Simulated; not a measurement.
# Br8Ta2, PBE: a self-consistent calculation at fixed positions

Program: an electronic-structure code (development build), plane waves with its own PAW datasets. The cell is a slab in vacuum. It was generated, and needn't be a real material.

## Input

Lengths are in Å, energies in eV and positions fractional. Keys for the starting density, mixing and convergence are left out.

```yaml
crystal:
  lattice:
    - [12.600733, 0.0, 0.0]
    - [-0.610642, -7.012209, 0.0]
    - [0.0, 0.0, 17.66034452]
  atoms:
    - { symbol: Br, position: [0.913407, 0.163874, 0.44409317] }
    - { symbol: Br, position: [0.591618, 0.629855, 0.55498539] }
    - { symbol: Br, position: [0.098102, 0.568731, 0.55590683] }
    - { symbol: Br, position: [0.421674, 0.199133, 0.48440648] }
    - { symbol: Br, position: [0.845483, 0.655879, 0.46085246] }
    - { symbol: Br, position: [0.138775, 0.106639, 0.54674503] }
    - { symbol: Br, position: [0.627586, 0.090467, 0.5401261] }
    - { symbol: Br, position: [0.311164, 0.670789, 0.44777325] }
    - { symbol: Ta, position: [0.984119, 0.870665, 0.51598063] }
    - { symbol: Ta, position: [0.477497, 0.891622, 0.49413815] }
kpoints:
  mp_grid: { grid: [2, 3, 1], shift: [0.0, 0.0, 0.0] }
magnetization:
  spin_polarized: false
scf:
  occupations: { method: fermi_dirac }
hamiltonian:
  pseudopotentials: { kind: paw }
  xc: pbe
basis:
  ecutwfc: 420
efield:
  axis: 3
  dipole_correction: true
  amplitude: 0.016
```

## Result

- Free energy: -42133.0078 eV per cell, -4213.3008 eV per atom (its zero depends on the PAW datasets)
- Energy extrapolated to zero smearing: -42132.8684 eV per cell
- Valence electrons: 82
- k-points at the start of the run: 4
- Spin: not polarised

Electrons near each atom are the smooth valence density's integral over a sphere (radii in Å: Br 1.40, Ta 1.40). The spheres may overlap, only waves up to 11 Å⁻¹ are summed, and the values aren't ionic charges.

| Atom | Electrons |
|---|---|
| Br 1 | 6.01 |
| Br 2 | 6.02 |
| Br 3 | 5.98 |
| Br 4 | 6.17 |
| Br 5 | 6.09 |
| Br 6 | 6.06 |
| Br 7 | 6.17 |
| Br 8 | 6.01 |
| Ta 9 | 10.81 |
| Ta 10 | 10.99 |

Long-wave Fourier components of the smooth valence density, as its integral over the cell times exp(-iG·r), in electrons:

| h k l | d, Å | Re | Im |
|---|---|---|---|
| 0 0 1 | 17.660 | -77.5 | 2.27 |
| 1 0 0 | 12.553 | 0.69 | -1.45 |
| 1 0 1 | 10.232 | 0.12 | 1.52 |
| 1 0 -1 | 10.232 | -0.69 | 1.18 |
| 0 0 2 | 8.830 | 65.2 | -3.99 |
| 1 0 2 | 7.222 | -1.44 | -1.57 |
| 1 0 -2 | 7.222 | -0.09 | -0.60 |
| 0 1 0 | 7.012 | 15.1 | 14.3 |
| 0 1 1 | 6.517 | -15.4 | -13.5 |
| 0 1 -1 | 6.517 | -14.5 | -13.9 |
| 1 -1 0 | 6.361 | -1.75 | 0.44 |
| 2 0 0 | 6.277 | 23.3 | 2.06 |
| 1 -1 1 | 5.985 | 3.27 | 1.87 |
| 1 -1 -1 | 5.985 | 0.07 | -1.70 |

This state isn't known to be the ground state.
